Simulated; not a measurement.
# Sb6Ag8Ce2, r2SCAN: a self-consistent calculation at fixed positions

Program: an electronic-structure code (development build), plane waves with its own PAW datasets. The cell is a slab in vacuum. It was generated, and needn't be a real material.

## Input

Lengths are in Å, energies in eV and positions fractional. Keys for the starting density, mixing and convergence are left out.

```yaml
crystal:
  lattice:
    - [26.571807, 0.0, 0.0]
    - [0.056024, 4.698011, 0.0]
    - [0.0, 0.0, 13.29162]
  atoms:
    - { symbol: Sb, position: [0.740792, 0.479468, 0.119675] }
    - { symbol: Sb, position: [0.244744, 0.219042, 0.066154] }
    - { symbol: Sb, position: [0.066378, 0.307758, 0.221588] }
    - { symbol: Sb, position: [0.572068, 0.074356, 0.169526] }
    - { symbol: Sb, position: [0.415344, 0.638756, 0.028237] }
    - { symbol: Sb, position: [0.894696, 0.901645, 0.273706] }
    - { symbol: Ag, position: [0.608806, 0.536287, 0.071724] }
    - { symbol: Ag, position: [0.10979, 0.301148, 0.030896] }
    - { symbol: Ag, position: [0.872648, 0.418812, 0.16349] }
    - { symbol: Ag, position: [0.377293, 0.149267, 0.114757] }
    - { symbol: Ag, position: [0.174274, 0.279088, 0.259384] }
    - { symbol: Ag, position: [0.680039, 0.004725, 0.204628] }
    - { symbol: Ag, position: [0.282861, 0.203958, 0.296084] }
    - { symbol: Ag, position: [0.783878, 0.946671, 0.237695] }
    - { symbol: Ce, position: [0.993847, 0.853452, 0.093804] }
    - { symbol: Ce, position: [0.481697, 0.623746, 0.251808] }
kpoints:
  mp_grid: { grid: [1, 4, 1], shift: [0.5, 0.0, 0.0] }
magnetization:
  spin_polarized: false
scf:
  occupations: { method: fermi_dirac }
  lower_state_search: standard
hamiltonian:
  pseudopotentials: { kind: paw }
  xc: r2scan
basis:
  ecutwfc: 500
```

## Result

- Free energy: -112991.2420 eV per cell, -7061.9526 eV per atom (its zero depends on the PAW datasets)
- Energy extrapolated to zero smearing: -112990.7497 eV per cell
- Valence electrons: 266
- k-points at the start of the run: 3
- Spin: not polarised

Electrons near each atom are the smooth valence density's integral over a sphere (radii in Å: Sb 1.40, Ag 1.40, Ce 1.40). The spheres may overlap, only waves up to 11 Å⁻¹ are summed, and the values aren't ionic charges.

| Atom | Electrons |
|---|---|
| Sb 1 | 12.87 |
| Sb 2 | 12.78 |
| Sb 3 | 12.99 |
| Sb 4 | 13.03 |
| Sb 5 | 12.94 |
| Sb 6 | 12.96 |
| Ag 7 | 17.87 |
| Ag 8 | 17.87 |
| Ag 9 | 17.91 |
| Ag 10 | 17.91 |
| Ag 11 | 17.84 |
| Ag 12 | 17.90 |
| Ag 13 | 17.82 |
| Ag 14 | 17.89 |
| Ce 15 | 9.17 |
| Ce 16 | 9.18 |

Long-wave Fourier components of the smooth valence density, as its integral over the cell times exp(-iG·r), in electrons:

| h k l | d, Å | Re | Im |
|---|---|---|---|
| 1 0 0 | 26.570 | -0.91 | 1.79 |
| 0 0 1 | 13.292 | 114 | -190 |
| 2 0 0 | 13.285 | -26.9 | -8.28 |
| 1 0 1 | 11.887 | 3.55 | -6.30 |
| 1 0 -1 | 11.887 | -28.9 | 5.04 |
| 2 0 1 | 9.396 | 4.81 | 15.8 |
| 2 0 -1 | 9.396 | 5.72 | -42.6 |
| 3 0 0 | 8.857 | -4.39 | -5.63 |
| 3 0 1 | 7.370 | 18.2 | -9.72 |
| 3 0 -1 | 7.370 | 6.25 | -28.3 |
| 0 0 2 | 6.646 | -58.6 | -102 |
| 4 0 0 | 6.643 | -31.8 | -4.18 |
| 1 0 2 | 6.447 | 9.20 | -15.9 |
| 1 0 -2 | 6.447 | -45.3 | -43.7 |

This state isn't known to be the ground state.
